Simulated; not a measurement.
# SnMnNi2, a composed functional: a self-consistent calculation at fixed positions

Program: an electronic-structure code (development build), plane waves with its own PAW datasets. The cell is a known structure type with other elements put in, at an estimated volume. It was generated, and needn't be a real material.

## Input

Lengths are in Å, energies in eV and positions fractional. Keys for the starting density, mixing and convergence are left out.

```yaml
crystal:
  lattice:
    - [0.0, 2.97820254, 2.97820254]
    - [2.97820254, 0.0, 2.97820254]
    - [2.97820254, 2.97820254, 0.0]
  atoms:
    - { symbol: Sn, position: [0.0, 0.0, 0.0] }
    - { symbol: Mn, position: [0.5, 0.5, 0.5] }
    - { symbol: Ni, position: [0.25, 0.25, 0.25] }
    - { symbol: Ni, position: [0.75, 0.75, 0.75] }
kpoints:
  mp_grid: { grid: [5, 5, 5], shift: [0.0, 0.0, 0.0] }
magnetization:
  spin_polarized: false
scf:
  occupations: { method: fermi_dirac }
  lower_state_search: "off"
hamiltonian:
  pseudopotentials: { kind: paw }
  xc:
    exchange: { pbe: { weight: 1.0, kappa: 0.532, mu: 0.2312 } }
    correlation: lyp
basis:
  ecutwfc: 420
```

## Result

- Free energy: -21598.2041 eV per cell, -5399.5510 eV per atom (its zero depends on the PAW datasets)
- Energy extrapolated to zero smearing: -21598.0586 eV per cell
- Valence electrons: 65
- k-points at the start of the run: 10
- Spin: not polarised

Electrons near each atom are the smooth valence density's integral over a sphere (radii in Å: Sn 1.40, Mn 1.40, Ni 1.38). The spheres may overlap, only waves up to 11 Å⁻¹ are summed, and the values aren't ionic charges.

| Atom | Electrons |
|---|---|
| Sn 1 | 12.69 |
| Mn 2 | 14.66 |
| Ni 3 | 17.97 |
| Ni 4 | 17.97 |

Long-wave Fourier components of the smooth valence density, as its integral over the cell times exp(-iG·r), in electrons:

| h k l | d, Å | Re | Im |
|---|---|---|---|
| 0 0 1 | 3.439 | -2.18 | 0.00 |
| 0 1 0 | 3.439 | -2.18 | 0.00 |
| 1 0 0 | 3.439 | -2.18 | 0.00 |
| 1 1 1 | 3.439 | -2.18 | 0.00 |
| 0 1 1 | 2.978 | -8.73 | 0.00 |
| 1 0 1 | 2.978 | -8.73 | 0.00 |
| 1 1 0 | 2.978 | -8.73 | 0.00 |
| 0 1 -1 | 2.106 | 35.3 | 0.00 |
| 1 0 -1 | 2.106 | 35.3 | 0.00 |
| 1 1 2 | 2.106 | 35.3 | 0.00 |
| 1 -1 0 | 2.106 | 35.3 | 0.00 |
| 1 2 1 | 2.106 | 35.3 | 0.00 |
| 2 1 1 | 2.106 | 35.3 | 0.00 |
| 0 1 2 | 1.796 | -2.19 | 0.00 |

This state isn't known to be the ground state.
